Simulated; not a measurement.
# Te2Sn2Cl, PBE: a self-consistent calculation at fixed positions

Program: an electronic-structure code (development build), plane waves with its own PAW datasets. The cell is a crystal's, with a point defect. It was generated, and needn't be a real material.

## Input

Lengths are in Å, energies in eV and positions fractional. Keys for the starting density, mixing and convergence are left out.

```yaml
crystal:
  lattice:
    - [-6.88064, 3.461955, 3.437881]
    - [3.444173, -0.007705, 3.453293]
    - [3.436256, 3.453614, 0.000212]
  atoms:
    - { symbol: Te, position: [0.251896, 0.735011, 0.775064] }
    - { symbol: Te, position: [0.742148, 0.25538, 0.223852] }
    - { symbol: Sn, position: [0.000742, 0.999461, 0.011315] }
    - { symbol: Sn, position: [0.49413, 0.492007, 0.50262] }
    - { symbol: Cl, position: [0.863041, 0.673801, 0.501646] }
kpoints:
  mp_grid: { grid: [3, 4, 4], shift: [0.0, 0.0, 0.0] }
magnetization:
  spin_polarized: false
scf:
  occupations: { method: fermi_dirac }
  lower_state_search: "off"
hamiltonian:
  pseudopotentials: { kind: paw }
  xc: pbe
basis:
  ecutwfc: 420
```

## Result

- Free energy: -27087.3164 eV per cell, -5417.4633 eV per atom (its zero depends on the PAW datasets)
- Energy extrapolated to zero smearing: -27087.2493 eV per cell
- Valence electrons: 67
- k-points at the start of the run: 26
- Spin: not polarised

Electrons near each atom are the smooth valence density's integral over a sphere (radii in Å: Te 1.40, Sn 1.40, Cl 1.28). The spheres may overlap, only waves up to 11 Å⁻¹ are summed, and the values aren't ionic charges.

| Atom | Electrons |
|---|---|
| Te 1 | 13.99 |
| Te 2 | 13.99 |
| Sn 3 | 11.98 |
| Sn 4 | 11.91 |
| Cl 5 | 6.28 |

Long-wave Fourier components of the smooth valence density, as its integral over the cell times exp(-iG·r), in electrons:

| h k l | d, Å | Re | Im |
|---|---|---|---|
| 1 0 0 | 7.960 | 3.21 | 4.22 |
| 0 0 1 | 4.166 | -1.06 | -0.39 |
| 0 1 0 | 4.166 | -3.73 | 3.81 |
| 1 -1 -1 | 4.151 | -3.43 | 5.11 |
| 1 -1 0 | 3.992 | -1.53 | -4.30 |
| 2 0 0 | 3.980 | -3.98 | 4.43 |
| 0 1 1 | 3.980 | -1.17 | -5.29 |
| 1 0 -1 | 3.979 | -6.18 | -2.80 |
| 1 0 1 | 3.458 | 35.8 | -3.14 |
| 1 1 0 | 3.449 | 34.8 | 2.73 |
| 2 -1 -1 | 3.440 | 34.9 | 2.24 |
| 2 -1 0 | 3.171 | 6.00 | -1.50 |
| 1 1 1 | 3.165 | 6.13 | -1.99 |
| 2 0 -1 | 3.158 | -1.33 | -3.97 |

This state isn't known to be the ground state.
